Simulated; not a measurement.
# Ge4Zr2, PBE: a self-consistent calculation at fixed positions

Program: an electronic-structure code (development build), plane waves with its own PAW datasets. The cell is strained, with displaced atoms. It was generated, and needn't be a real material.

## Input

Lengths are in Å, energies in eV and positions fractional. Keys for the starting density, mixing and convergence are left out.

```yaml
crystal:
  lattice:
    - [3.505443, -0.006537, -0.004675]
    - [1.765639, -7.768772, 0.096879]
    - [0.00464, 0.049831, -3.627399]
  atoms:
    - { symbol: Ge, position: [0.744776, 0.496878, 0.736852] }
    - { symbol: Ge, position: [0.262427, 0.508109, 0.23261] }
    - { symbol: Zr, position: [0.091953, 0.785324, 0.750489] }
    - { symbol: Zr, position: [0.91138, 0.206343, 0.261423] }
    - { symbol: Ge, position: [0.428965, 0.116312, 0.773064] }
    - { symbol: Ge, position: [0.538722, 0.877236, 0.251353] }
kpoints:
  mp_grid: { grid: [5, 3, 5], shift: [0.5, 0.5, 0.5] }
magnetization:
  spin_polarized: false
scf:
  occupations: { method: fermi_dirac }
  lower_state_search: "off"
hamiltonian:
  pseudopotentials: { kind: paw }
  xc: pbe
basis:
  ecutwfc: 420
```

## Result

- Free energy: -25550.0563 eV per cell, -4258.3427 eV per atom (its zero depends on the PAW datasets)
- Energy extrapolated to zero smearing: -25550.0267 eV per cell
- Valence electrons: 80
- k-points at the start of the run: 38
- Spin: not polarised

Electrons near each atom are the smooth valence density's integral over a sphere (radii in Å: Ge 1.40, Zr 1.40). The spheres may overlap, only waves up to 11 Å⁻¹ are summed, and the values aren't ionic charges.

| Atom | Electrons |
|---|---|
| Ge 1 | 13.32 |
| Ge 2 | 13.31 |
| Zr 3 | 10.36 |
| Zr 4 | 10.33 |
| Ge 5 | 13.41 |
| Ge 6 | 13.42 |

Long-wave Fourier components of the smooth valence density, as its integral over the cell times exp(-iG·r), in electrons:

| h k l | d, Å | Re | Im |
|---|---|---|---|
| 0 1 0 | 7.763 | -1.80 | 0.94 |
| 0 2 0 | 3.882 | 9.81 | -1.34 |
| 0 0 1 | 3.627 | 1.24 | -0.05 |
| 1 1 0 | 3.422 | -7.08 | -2.23 |
| 1 0 0 | 3.417 | -9.02 | -2.10 |
| 0 1 -1 | 3.320 | -1.11 | -0.32 |
| 0 1 1 | 3.253 | 2.55 | -0.67 |
| 1 2 0 | 2.907 | -15.5 | -1.19 |
| 1 -1 0 | 2.897 | -11.8 | -0.59 |
| 0 2 -1 | 2.686 | -11.2 | -1.84 |
| 0 2 1 | 2.616 | 12.4 | -0.81 |
| 0 3 0 | 2.588 | -35.4 | -0.39 |
| 1 0 1 | 2.497 | -7.83 | -1.37 |
| 1 1 -1 | 2.493 | -5.35 | 3.74 |

This state isn't known to be the ground state.
